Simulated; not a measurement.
# Cs2SbAgCl6, PBE with spin-orbit coupling: a self-consistent calculation at fixed positions

Program: an electronic-structure code (development build), plane waves with its own PAW datasets. The cell is strained, with displaced atoms. It was generated, and needn't be a real material.

## Input

Lengths are in Å, energies in eV and positions fractional. Keys for the starting density, mixing and convergence are left out.

```yaml
crystal:
  lattice:
    - [-0.035985, 5.413659, 5.401503]
    - [5.404879, -0.067887, 5.433404]
    - [5.324952, 5.365634, 0.01204]
  atoms:
    - { symbol: Cs, position: [0.247645, 0.245616, 0.264267] }
    - { symbol: Cs, position: [0.751528, 0.747102, 0.751311] }
    - { symbol: Sb, position: [0.019569, 0.998471, 0.99261] }
    - { symbol: Ag, position: [0.499469, 0.489464, 0.509353] }
    - { symbol: Cl, position: [0.748676, 0.255318, 0.250477] }
    - { symbol: Cl, position: [0.248556, 0.739398, 0.248855] }
    - { symbol: Cl, position: [0.241032, 0.75408, 0.750794] }
    - { symbol: Cl, position: [0.74404, 0.259287, 0.758594] }
    - { symbol: Cl, position: [0.244176, 0.245664, 0.765044] }
    - { symbol: Cl, position: [0.747044, 0.75992, 0.248004] }
kpoints:
  mp_grid: { grid: [3, 3, 3], shift: [0.0, 0.5, 0.0] }
magnetization:
  noncollinear: true
  spin_orbit: true
scf:
  occupations: { method: fermi_dirac }
hamiltonian:
  pseudopotentials: { kind: paw_fr }
  xc: pbe
basis:
  ecutwfc: 420
```

## Result

- Free energy: -31919.7761 eV per cell, -3191.9776 eV per atom (its zero depends on the PAW datasets)
- Energy extrapolated to zero smearing: -31919.7761 eV per cell
- Valence electrons: 94
- k-points at the start of the run: 14
- Spin: spinor wavefunctions, with every site's spin moment under 0.01 μB

Electrons near each atom are the smooth valence density's integral over a sphere (radii in Å: Cs 1.40, Sb 1.40, Ag 1.40, Cl 1.28). The spheres may overlap, only waves up to 11 Å⁻¹ are summed, and the values aren't ionic charges.

| Atom | Electrons |
|---|---|
| Cs 1 | 6.67 |
| Cs 2 | 6.67 |
| Sb 3 | 12.78 |
| Ag 4 | 17.86 |
| Cl 5 | 6.19 |
| Cl 6 | 6.19 |
| Cl 7 | 6.20 |
| Cl 8 | 6.19 |
| Cl 9 | 6.22 |
| Cl 10 | 6.18 |

Long-wave Fourier components of the smooth valence density, as its integral over the cell times exp(-iG·r), in electrons:

| h k l | d, Å | Re | Im |
|---|---|---|---|
| 0 1 0 | 6.311 | -4.48 | -1.02 |
| 1 0 0 | 6.262 | -4.03 | -1.46 |
| 1 1 1 | 6.207 | -3.39 | -0.97 |
| 0 0 1 | 6.188 | -3.81 | 1.50 |
| 1 0 1 | 5.423 | 27.8 | -1.09 |
| 1 1 0 | 5.411 | 27.7 | -0.30 |
| 0 1 1 | 5.382 | 27.7 | 0.61 |
| 1 -1 0 | 3.861 | 24.4 | -2.81 |
| 0 1 -1 | 3.837 | 24.3 | 1.37 |
| 1 2 1 | 3.831 | 24.2 | 1.34 |
| 2 1 1 | 3.824 | 24.2 | -1.86 |
| 1 0 -1 | 3.801 | 24.1 | -0.92 |
| 1 1 2 | 3.780 | 24.1 | -1.97 |
| 1 -1 1 | 3.292 | -3.00 | 0.86 |

This state isn't known to be the ground state.
